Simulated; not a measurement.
# Sb2Cd2Br2Se4, r2SCAN: a self-consistent calculation at fixed positions

Program: an electronic-structure code (development build), plane waves with its own PAW datasets. The cell is a known structure type with other elements put in, at an estimated volume. It was generated, and needn't be a real material.

## Input

Lengths are in Å, energies in eV and positions fractional. Keys for the starting density, mixing and convergence are left out.

```yaml
crystal:
  lattice:
    - [0.0, 4.015401, 0.0]
    - [6.607893, -2.0077, 0.0]
    - [0.191168, 0.0, -9.866579]
  atoms:
    - { symbol: Sb, position: [0.28673, 0.57346, 0.31185] }
    - { symbol: Sb, position: [0.71327, 0.42654, 0.68815] }
    - { symbol: Cd, position: [0.0, 0.0, 0.0] }
    - { symbol: Cd, position: [0.0, 0.0, 0.5] }
    - { symbol: Br, position: [0.36487, 0.72974, 0.92411] }
    - { symbol: Br, position: [0.63513, 0.27026, 0.07589] }
    - { symbol: Se, position: [0.35424, 0.70848, 0.54971] }
    - { symbol: Se, position: [0.64576, 0.29152, 0.45029] }
    - { symbol: Se, position: [0.91539, 0.83078, 0.25877] }
    - { symbol: Se, position: [0.08461, 0.16922, 0.74123] }
kpoints:
  mp_grid: { grid: [5, 3, 2], shift: [0.5, 0.5, 0.0] }
magnetization:
  spin_polarized: false
scf:
  occupations: { method: gaussian, width: 0.1913 }
  lower_state_search: "off"
hamiltonian:
  pseudopotentials: { kind: paw }
  xc: r2scan
basis:
  ecutwfc: 500
```

## Result

- Free energy: -57038.6482 eV per cell, -5703.8648 eV per atom (its zero depends on the PAW datasets)
- Energy extrapolated to zero smearing: -57038.6482 eV per cell
- Valence electrons: 148
- k-points at the start of the run: 16
- Spin: not polarised

Electrons near each atom are the smooth valence density's integral over a sphere (radii in Å: Sb 1.40, Cd 1.40, Br 1.40, Se 1.40). The spheres may overlap, only waves up to 11 Å⁻¹ are summed, and the values aren't ionic charges.

| Atom | Electrons |
|---|---|
| Sb 1 | 12.98 |
| Sb 2 | 12.98 |
| Cd 3 | 18.58 |
| Cd 4 | 18.70 |
| Br 5 | 6.08 |
| Br 6 | 6.08 |
| Se 7 | 15.11 |
| Se 8 | 15.11 |
| Se 9 | 15.10 |
| Se 10 | 15.10 |

Long-wave Fourier components of the smooth valence density, as its integral over the cell times exp(-iG·r), in electrons:

| h k l | d, Å | Re | Im |
|---|---|---|---|
| 0 0 1 | 9.867 | -30.0 | 0.00 |
| 0 1 0 | 6.607 | 18.0 | 0.00 |
| 0 1 1 | 5.540 | 34.6 | 0.00 |
| 0 1 -1 | 5.441 | -8.07 | 0.00 |
| 0 0 2 | 4.933 | 17.9 | 0.00 |
| 0 1 2 | 3.990 | 25.0 | 0.00 |
| 0 1 -2 | 3.917 | 28.1 | 0.00 |
| 1 0 0 | 3.842 | 26.9 | 0.00 |
| 1 -1 0 | 3.842 | 26.9 | 0.00 |
| 1 0 1 | 3.587 | 12.7 | 0.00 |
| 1 -1 -1 | 3.587 | 12.7 | 0.00 |
| 1 0 -1 | 3.573 | 7.36 | 0.00 |
| 1 -1 1 | 3.573 | 7.36 | 0.00 |
| 0 2 0 | 3.303 | 1.12 | 0.00 |

This state isn't known to be the ground state.
